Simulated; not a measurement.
# Dy2Si4Au4, r2SCAN: a self-consistent calculation at fixed positions

Program: an electronic-structure code (development build), plane waves with its own PAW datasets. The cell is a known structure type with other elements put in, at an estimated volume. It was generated, and needn't be a real material.

## Input

Lengths are in Å, energies in eV and positions fractional. Keys for the starting density, mixing and convergence are left out.

```yaml
crystal:
  lattice:
    - [4.23630699, 4.23630699, 0.0]
    - [-4.23630699, 4.23630699, 0.0]
    - [2.11815349, 2.11815349, -4.97182461]
  atoms:
    - { symbol: Dy, position: [0.0, 0.0, 0.0] }
    - { symbol: Dy, position: [0.5, 0.5, 0.0] }
    - { symbol: Si, position: [0.39, 0.0, 0.22] }
    - { symbol: Si, position: [0.89, 0.5, 0.22] }
    - { symbol: Si, position: [0.11, 0.5, 0.78] }
    - { symbol: Si, position: [0.61, 0.0, 0.78] }
    - { symbol: Au, position: [0.0, 0.75, 0.5] }
    - { symbol: Au, position: [0.5, 0.25, 0.5] }
    - { symbol: Au, position: [0.0, 0.25, 0.5] }
    - { symbol: Au, position: [0.5, 0.75, 0.5] }
kpoints:
  mp_grid: { grid: [4, 3, 4], shift: [0.0, 0.0, 0.0] }
magnetization:
  spin_polarized: true
scf:
  occupations: { method: tetrahedron }
hamiltonian:
  pseudopotentials: { kind: paw }
  xc: r2scan
basis:
  ecutwfc: 500
```

## Result

- Free energy: -76452.5846 eV per cell, -7645.2585 eV per atom (its zero depends on the PAW datasets)
- Valence electrons: 132
- k-points at the start of the run: 26 (the crystal's symmetry wasn't imposed)
- Spin: collinear
- Total spin moment of the cell: about 9.4 μB

Electrons near each atom are the smooth valence density's integral over a sphere (radii in Å: Dy 1.40, Si 1.40, Au 1.40). The spheres may overlap, only waves up to 11 Å⁻¹ are summed, and the values aren't ionic charges. The spin moments are the program's own, from other spheres that don't overlap.

| Atom | Electrons | Spin moment, μB |
|---|---|---|
| Dy 1 | 17.77 | 4.69 |
| Dy 2 | 17.77 | 4.69 |
| Si 3 | 3.77 | -0.01 |
| Si 4 | 3.77 | -0.01 |
| Si 5 | 3.77 | -0.01 |
| Si 6 | 3.77 | -0.01 |
| Au 7 | 18.13 | 0.00 |
| Au 8 | 18.13 | 0.00 |
| Au 9 | 18.13 | 0.00 |
| Au 10 | 18.13 | 0.00 |

Long-wave Fourier components of the smooth valence density, as its integral over the cell times exp(-iG·r), in electrons:

| h k l | d, Å | Re | Im |
|---|---|---|---|
| 0 0 1 | 4.972 | -28.3 | 0.00 |
| 1 -1 0 | 3.897 | 23.6 | 0.00 |
| 1 1 0 | 3.897 | 23.6 | 0.00 |
| 1 1 1 | 3.897 | 23.6 | 0.00 |
| 1 -1 1 | 3.897 | 23.6 | 0.00 |
| 0 2 0 | 2.995 | -17.6 | 0.00 |
| 2 0 1 | 2.995 | -17.5 | 0.00 |
| 1 1 -1 | 2.611 | 23.6 | 0.00 |
| 1 -1 -1 | 2.611 | 23.6 | 0.00 |
| 1 1 2 | 2.611 | 23.6 | 0.00 |
| 1 -1 2 | 2.611 | 23.6 | 0.00 |
| 2 0 0 | 2.566 | 62.8 | 0.00 |
| 0 2 1 | 2.566 | 62.8 | 0.00 |
| 0 2 -1 | 2.566 | 62.8 | 0.00 |

This state isn't known to be the ground state. An open f shell has many self-consistent states, and a run often ends in a higher one.
